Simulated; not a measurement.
# Cl8Na4Mn2, a composed functional +U: a self-consistent calculation at fixed positions

Program: an electronic-structure code (development build), plane waves with its own PAW datasets. The cell matches entry 2106200 of the Crystallography Open Database, at 0.988 times its volume per atom.

## Input

Lengths are in Å, energies in eV and positions fractional. Keys for the starting density, mixing and convergence are left out.

```yaml
crystal:
  lattice:
    - [6.90233976, 0.0, 0.0]
    - [0.0, 11.81266227, 0.0]
    - [0.0, 0.0, 3.84459328]
  atoms:
    - { symbol: Cl, position: [0.1215, 0.1952, 0.0] }
    - { symbol: Cl, position: [0.8785, 0.8048, 0.0] }
    - { symbol: Cl, position: [0.6215, 0.3048, 0.0] }
    - { symbol: Cl, position: [0.3785, 0.6952, 0.0] }
    - { symbol: Na, position: [0.4186, 0.1818, 0.5] }
    - { symbol: Na, position: [0.5814, 0.8182, 0.5] }
    - { symbol: Na, position: [0.9186, 0.3182, 0.5] }
    - { symbol: Na, position: [0.0814, 0.6818, 0.5] }
    - { symbol: Mn, position: [0.0, 0.0, 0.0] }
    - { symbol: Mn, position: [0.5, 0.5, 0.0] }
    - { symbol: Cl, position: [0.2399, 0.9551, 0.5] }
    - { symbol: Cl, position: [0.7601, 0.0449, 0.5] }
    - { symbol: Cl, position: [0.7399, 0.5449, 0.5] }
    - { symbol: Cl, position: [0.2601, 0.4551, 0.5] }
kpoints:
  mp_grid: { grid: [3, 2, 5], shift: [0.0, 0.0, 0.0] }
magnetization:
  spin_polarized: true
scf:
  occupations: { method: fermi_dirac, width: 0.0894 }
hamiltonian:
  pseudopotentials: { kind: paw }
  xc: { exchange: { rpw86: 0.11, pbe: 0.89 }, correlation: pbe }
  hubbard:
    projectors: all-electron-ortho-atomic
    sites: [{ species: Mn, l: d, u_eff: 2.72 }]
basis:
  ecutwfc: 420
```

## Result

- Free energy: -22422.3678 eV per cell, -1601.5977 eV per atom (its zero depends on the PAW datasets)
- Energy extrapolated to zero smearing: -22422.3678 eV per cell
- Valence electrons: 122
- k-points at the start of the run: 16 (the crystal's symmetry wasn't imposed)
- Spin: collinear
- Total spin moment of the cell: about 0.0 μB

Electrons near each atom are the smooth valence density's integral over a sphere (radii in Å: Cl 1.28, Na 1.40, Mn 1.40). The spheres may overlap, only waves up to 11 Å⁻¹ are summed, and the values aren't ionic charges. The spin moments are the program's own, from other spheres that don't overlap.

| Atom | Electrons | Spin moment, μB |
|---|---|---|
| Cl 1 | 6.28 | -0.03 |
| Cl 2 | 6.28 | -0.03 |
| Cl 3 | 6.28 | 0.03 |
| Cl 4 | 6.28 | 0.03 |
| Na 5 | 8.24 | 0.00 |
| Na 6 | 8.24 | 0.00 |
| Na 7 | 8.24 | 0.00 |
| Na 8 | 8.24 | 0.00 |
| Mn 9 | 13.85 | -4.40 |
| Mn 10 | 13.85 | 4.40 |
| Cl 11 | 6.25 | -0.05 |
| Cl 12 | 6.25 | -0.05 |
| Cl 13 | 6.25 | 0.05 |
| Cl 14 | 6.25 | 0.05 |

Long-wave Fourier components of the smooth valence density, as its integral over the cell times exp(-iG·r), in electrons:

| h k l | d, Å | Re | Im |
|---|---|---|---|
| 1 1 0 | 5.960 | 22.2 | 0.00 |
| 1 -1 0 | 5.960 | 22.2 | 0.00 |
| 0 2 0 | 5.906 | 7.08 | 0.00 |
| 1 2 0 | 4.488 | -9.24 | 0.00 |
| 1 -2 0 | 4.488 | 9.24 | 0.00 |
| 0 0 1 | 3.845 | -5.85 | 0.00 |
| 2 0 0 | 3.451 | 20.6 | 0.00 |
| 1 3 0 | 3.420 | 35.6 | 0.00 |
| 1 -3 0 | 3.420 | 35.6 | 0.00 |
| 2 1 0 | 3.313 | 6.78 | 0.00 |
| 2 -1 0 | 3.313 | -6.78 | 0.00 |
| 1 1 1 | 3.231 | 34.2 | 0.00 |
| 1 1 -1 | 3.231 | 34.2 | 0.00 |
| 1 -1 1 | 3.231 | 34.2 | 0.00 |

This state isn't known to be the ground state.
